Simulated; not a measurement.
# Cu2F2, PBE: a self-consistent calculation at fixed positions

Program: an electronic-structure code (development build), plane waves with its own PAW datasets. The cell is a known structure type with other elements put in, at an estimated volume. It was generated, and needn't be a real material.

## Input

Lengths are in Å, energies in eV and positions fractional. Keys for the starting density, mixing and convergence are left out.

```yaml
crystal:
  lattice:
    - [2.42419897, 1.77153177, 0.0]
    - [2.42419897, -1.77153177, 0.0]
    - [0.88974676, 0.0, -5.23109604]
  atoms:
    - { symbol: Cu, position: [0.4968, 0.0032, 0.0], spin: 1, spin_axis: [1.0, 0.0, 0.0] }
    - { symbol: Cu, position: [0.0032, 0.4968, 0.5], spin: 1, spin_axis: [1.0, 0.0, 0.0] }
    - { symbol: F, position: [0.4056, 0.5714, 0.7463] }
    - { symbol: F, position: [0.5714, 0.4056, 0.2463] }
kpoints:
  mp_grid: { grid: [6, 6, 4], shift: [0.5, 0.5, 0.5] }
magnetization:
  noncollinear: true
  spin_orbit: false
  spin_spiral: { q: [0.0, 0.0, 0.0] }
scf:
  occupations: { method: fermi_dirac }
hamiltonian:
  pseudopotentials: { kind: paw }
  xc: pbe
basis:
  ecutwfc: 420
```

## Result

- Free energy: -14864.3972 eV per cell, -3716.0993 eV per atom (its zero depends on the PAW datasets)
- Energy extrapolated to zero smearing: -14864.3764 eV per cell
- Valence electrons: 52
- k-points at the start of the run: 42
- Spin: spinor wavefunctions, with every site's spin moment under 0.01 μB

Electrons near each atom are the smooth valence density's integral over a sphere (radii in Å: Cu 1.40, F 0.96). The spheres may overlap, only waves up to 11 Å⁻¹ are summed, and the values aren't ionic charges.

| Atom | Electrons |
|---|---|
| Cu 1 | 18.70 |
| Cu 2 | 18.70 |
| F 3 | 6.74 |
| F 4 | 6.74 |

Long-wave Fourier components of the smooth valence density, as its integral over the cell times exp(-iG·r), in electrons:

| h k l | d, Å | Re | Im |
|---|---|---|---|
| 0 1 0 | 2.846 | -9.04 | -1.23 |
| 1 0 0 | 2.846 | -9.04 | -1.23 |
| 0 0 2 | 2.615 | 17.3 | -0.46 |
| 0 1 1 | 2.612 | 22.4 | -0.47 |
| 1 0 1 | 2.612 | -22.4 | 0.47 |
| 0 1 -1 | 2.401 | 30.7 | 0.23 |
| 1 0 -1 | 2.401 | -30.7 | -0.23 |
| 1 1 0 | 2.390 | -16.7 | 1.35 |
| 0 1 2 | 2.030 | 6.96 | 0.36 |
| 1 0 2 | 2.030 | 6.96 | 0.36 |
| 1 1 2 | 1.933 | -30.0 | -1.44 |
| 0 1 -2 | 1.837 | 6.27 | -0.28 |
| 1 0 -2 | 1.837 | 6.27 | -0.28 |
| 1 -1 0 | 1.772 | -17.3 | 0.00 |

This state isn't known to be the ground state.
